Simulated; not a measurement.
# Eu4Zn2As4, PBE +U: a self-consistent calculation at fixed positions

Program: an electronic-structure code (development build), plane waves with its own PAW datasets. The cell is a known structure type with other elements put in, then strained and with its atoms displaced. It was generated, and needn't be a real material.

## Input

Lengths are in Å, energies in eV and positions fractional. Keys for the starting density, mixing and convergence are left out.

```yaml
crystal:
  lattice:
    - [4.311944, -0.01842, -0.028656]
    - [2.191079, -8.23941, 0.337333]
    - [0.050078, 0.322437, -7.560663]
  atoms:
    - { symbol: Eu, position: [0.653596, 0.614445, 0.548789] }
    - { symbol: Eu, position: [0.293628, 0.429774, 0.038407] }
    - { symbol: Eu, position: [0.527911, 0.966242, 0.241127] }
    - { symbol: Eu, position: [0.458217, 0.053893, 0.719695] }
    - { symbol: Zn, position: [0.924624, 0.145626, 0.316625] }
    - { symbol: Zn, position: [0.076291, 0.827234, 0.8437] }
    - { symbol: As, position: [0.985456, 0.102228, 0.973549] }
    - { symbol: As, position: [0.151598, 0.840223, 0.5039] }
    - { symbol: As, position: [0.67784, 0.669842, 0.927437] }
    - { symbol: As, position: [0.311663, 0.332397, 0.478435] }
kpoints:
  mp_grid: { grid: [4, 3, 3], shift: [0.0, 0.0, 0.5] }
magnetization:
  spin_polarized: true
scf:
  occupations: { method: fermi_dirac }
hamiltonian:
  pseudopotentials: { kind: paw }
  xc: pbe
  hubbard:
    projectors: all-electron-ortho-atomic
    sites: [{ species: Eu, l: f, u_eff: 6.08 }]
basis:
  ecutwfc: 420
```

## Result

- Free energy: -61134.3579 eV per cell, -6113.4358 eV per atom (its zero depends on the PAW datasets)
- Energy extrapolated to zero smearing: -61134.3493 eV per cell
- Valence electrons: 152
- k-points at the start of the run: 19
- Spin: collinear
- Total spin moment of the cell: about 27.9 μB

Electrons near each atom are the smooth valence density's integral over a sphere (radii in Å: Eu 1.40, Zn 1.40, As 1.40). The spheres may overlap, only waves up to 11 Å⁻¹ are summed, and the values aren't ionic charges. The spin moments are the program's own, from other spheres that don't overlap.

| Atom | Electrons | Spin moment, μB |
|---|---|---|
| Eu 1 | 15.00 | 6.73 |
| Eu 2 | 14.78 | 6.92 |
| Eu 3 | 14.98 | 6.77 |
| Eu 4 | 14.99 | 6.79 |
| Zn 5 | 11.24 | 0.02 |
| Zn 6 | 11.38 | -0.01 |
| As 7 | 14.23 | -0.05 |
| As 8 | 14.25 | -0.06 |
| As 9 | 14.13 | -0.05 |
| As 10 | 13.95 | -0.06 |

Long-wave Fourier components of the smooth valence density, as its integral over the cell times exp(-iG·r), in electrons:

| h k l | d, Å | Re | Im |
|---|---|---|---|
| 0 1 0 | 8.207 | 21.4 | 6.31 |
| 0 0 1 | 7.540 | -1.69 | 6.77 |
| 0 1 -1 | 5.804 | 18.3 | 0.61 |
| 0 1 1 | 5.330 | -17.4 | -4.61 |
| 1 1 0 | 4.180 | -3.30 | -4.42 |
| 1 0 0 | 4.160 | -7.88 | -11.9 |
| 0 2 0 | 4.104 | 7.77 | -7.25 |
| 0 0 2 | 3.770 | 28.3 | 13.5 |
| 0 2 -1 | 3.741 | 1.04 | -4.15 |
| 1 0 1 | 3.698 | 11.2 | 5.94 |
| 1 1 -1 | 3.668 | -2.26 | 3.46 |
| 1 1 1 | 3.643 | 4.16 | 1.14 |
| 1 0 -1 | 3.590 | 9.22 | 8.07 |
| 0 1 -2 | 3.542 | -32.2 | -4.86 |

This state isn't known to be the ground state.
